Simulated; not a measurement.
# Ba3Zn2As4P, r2SCAN with spin-orbit coupling: a self-consistent calculation at fixed positions

Program: an electronic-structure code (development build), plane waves with its own PAW datasets. The cell is a crystal's, with a point defect. It was generated, and needn't be a real material.

## Input

Lengths are in Å, energies in eV and positions fractional. Keys for the starting density, mixing and convergence are left out.

```yaml
crystal:
  lattice:
    - [0.011381, 4.719516, -0.082905]
    - [8.856971, -2.338353, 0.333428]
    - [2.746703, 0.129661, -6.91883]
  atoms:
    - { symbol: Ba, position: [0.120535, 0.295701, 0.439519] }
    - { symbol: Ba, position: [0.836736, 0.720962, 0.585219] }
    - { symbol: Ba, position: [0.982082, 0.992737, 0.999658] }
    - { symbol: Zn, position: [0.343695, 0.660659, 0.954225] }
    - { symbol: Zn, position: [0.686195, 0.339836, 0.019498] }
    - { symbol: As, position: [0.186851, 0.402733, 0.828796] }
    - { symbol: As, position: [0.780466, 0.591512, 0.160289] }
    - { symbol: As, position: [0.466775, 0.965785, 0.693372] }
    - { symbol: As, position: [0.474729, 0.019874, 0.315794] }
    - { symbol: P, position: [0.459583, 0.326993, 0.725519] }
kpoints:
  mp_grid: { grid: [4, 2, 3], shift: [0.0, 0.5, 0.0] }
magnetization:
  noncollinear: true
  spin_orbit: true
scf:
  occupations: { method: fermi_dirac }
hamiltonian:
  pseudopotentials: { kind: paw_fr }
  xc: r2scan
basis:
  ecutwfc: 500
```

## Result

- Free energy: -44710.8585 eV per cell, -4471.0859 eV per atom (its zero depends on the PAW datasets)
- Energy extrapolated to zero smearing: -44710.8026 eV per cell
- Valence electrons: 119
- k-points at the start of the run: 12
- Spin: spinor wavefunctions, with every site's spin moment under 0.01 μB

Electrons near each atom are the smooth valence density's integral over a sphere (radii in Å: Ba 1.40, Zn 1.40, As 1.40, P 1.39). The spheres may overlap, only waves up to 11 Å⁻¹ are summed, and the values aren't ionic charges.

| Atom | Electrons |
|---|---|
| Ba 1 | 7.38 |
| Ba 2 | 7.33 |
| Ba 3 | 7.36 |
| Zn 4 | 11.03 |
| Zn 5 | 11.09 |
| As 6 | 14.71 |
| As 7 | 13.94 |
| As 8 | 13.96 |
| As 9 | 13.91 |
| P 10 | 5.37 |

Long-wave Fourier components of the smooth valence density, as its integral over the cell times exp(-iG·r), in electrons:

| h k l | d, Å | Re | Im |
|---|---|---|---|
| 0 1 0 | 8.345 | -5.17 | -2.45 |
| 0 0 1 | 7.002 | 18.4 | 7.79 |
| 0 1 1 | 6.568 | -19.8 | -1.80 |
| 0 1 -1 | 4.646 | -24.0 | 3.07 |
| 1 -1 0 | 4.549 | -11.7 | -2.69 |
| 1 0 0 | 4.530 | -16.7 | -1.98 |
| 0 2 1 | 4.276 | -21.5 | -6.22 |
| 0 2 0 | 4.172 | 17.4 | 6.34 |
| 1 0 1 | 4.042 | 23.8 | 2.07 |
| 1 -1 -1 | 3.920 | 22.7 | 0.61 |
| 1 -1 1 | 3.717 | -17.8 | 1.10 |
| 0 1 2 | 3.707 | 2.38 | 1.06 |
| 1 -2 0 | 3.612 | -23.0 | -4.27 |
| 1 0 -1 | 3.603 | -16.9 | 5.33 |

This state isn't known to be the ground state.
